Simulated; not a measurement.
# Rh3Sn3Re3, a composed functional: a self-consistent calculation at fixed positions

Program: an electronic-structure code (development build), plane waves with its own PAW datasets. The cell is a known structure type with other elements put in, at an estimated volume. It was generated, and needn't be a real material.

## Input

Lengths are in Å, energies in eV and positions fractional. Keys for the starting density, mixing and convergence are left out.

```yaml
crystal:
  lattice:
    - [6.69283, 0.0, 0.0]
    - [-3.346415, 5.796165, 0.0]
    - [0.0, 0.0, 3.89786]
  atoms:
    - { symbol: Rh, position: [0.261, 0.0, 0.0] }
    - { symbol: Rh, position: [0.739, 0.739, 0.0] }
    - { symbol: Rh, position: [0.0, 0.261, 0.0] }
    - { symbol: Sn, position: [0.588, 0.0, 0.5] }
    - { symbol: Sn, position: [0.412, 0.412, 0.5] }
    - { symbol: Sn, position: [0.0, 0.588, 0.5] }
    - { symbol: Re, position: [0.0, 0.0, 0.5] }
    - { symbol: Re, position: [0.3333, 0.6667, 0.0] }
    - { symbol: Re, position: [0.6667, 0.3333, 0.0] }
kpoints:
  mp_grid: { grid: [3, 3, 5], shift: [0.0, 0.0, 0.0] }
magnetization:
  spin_polarized: false
scf:
  occupations: { method: fermi_dirac }
  lower_state_search: "off"
hamiltonian:
  pseudopotentials: { kind: paw }
  xc: { exchange: { b88: 0.49, pbe: 0.51 }, correlation: pbesol }
basis:
  ecutwfc: 420
```

## Result

- Free energy: -70090.4288 eV per cell, -7787.8254 eV per atom (its zero depends on the PAW datasets)
- Energy extrapolated to zero smearing: -70090.2619 eV per cell
- Valence electrons: 138
- k-points at the start of the run: 12
- Spin: not polarised

Electrons near each atom are the smooth valence density's integral over a sphere (radii in Å: Rh 1.40, Sn 1.40, Re 1.40). The spheres may overlap, only waves up to 11 Å⁻¹ are summed, and the values aren't ionic charges.

| Atom | Electrons |
|---|---|
| Rh 1 | 16.55 |
| Rh 2 | 16.55 |
| Rh 3 | 16.55 |
| Sn 4 | 12.49 |
| Sn 5 | 12.49 |
| Sn 6 | 12.49 |
| Re 7 | 13.83 |
| Re 8 | 13.89 |
| Re 9 | 13.89 |

Long-wave Fourier components of the smooth valence density, as its integral over the cell times exp(-iG·r), in electrons:

| h k l | d, Å | Re | Im |
|---|---|---|---|
| 1 0 0 | 5.796 | 4.54 | 0.00 |
| 0 1 0 | 5.796 | 4.54 | 0.00 |
| 1 -1 0 | 5.796 | 4.52 | 0.00 |
| 0 0 1 | 3.898 | 19.0 | 0.00 |
| 1 1 0 | 3.346 | 3.26 | -7.55 |
| 1 -2 0 | 3.346 | 3.26 | -7.55 |
| 2 -1 0 | 3.346 | 3.26 | 7.55 |
| 0 1 1 | 3.235 | -1.94 | 0.00 |
| 0 1 -1 | 3.235 | -1.94 | 0.00 |
| 1 0 1 | 3.235 | -1.94 | 0.00 |
| 1 0 -1 | 3.235 | -1.94 | 0.00 |
| 1 -1 1 | 3.235 | -1.95 | 0.00 |
| 1 -1 -1 | 3.235 | -1.95 | 0.00 |
| 2 0 0 | 2.898 | 4.72 | 0.00 |

This state isn't known to be the ground state.
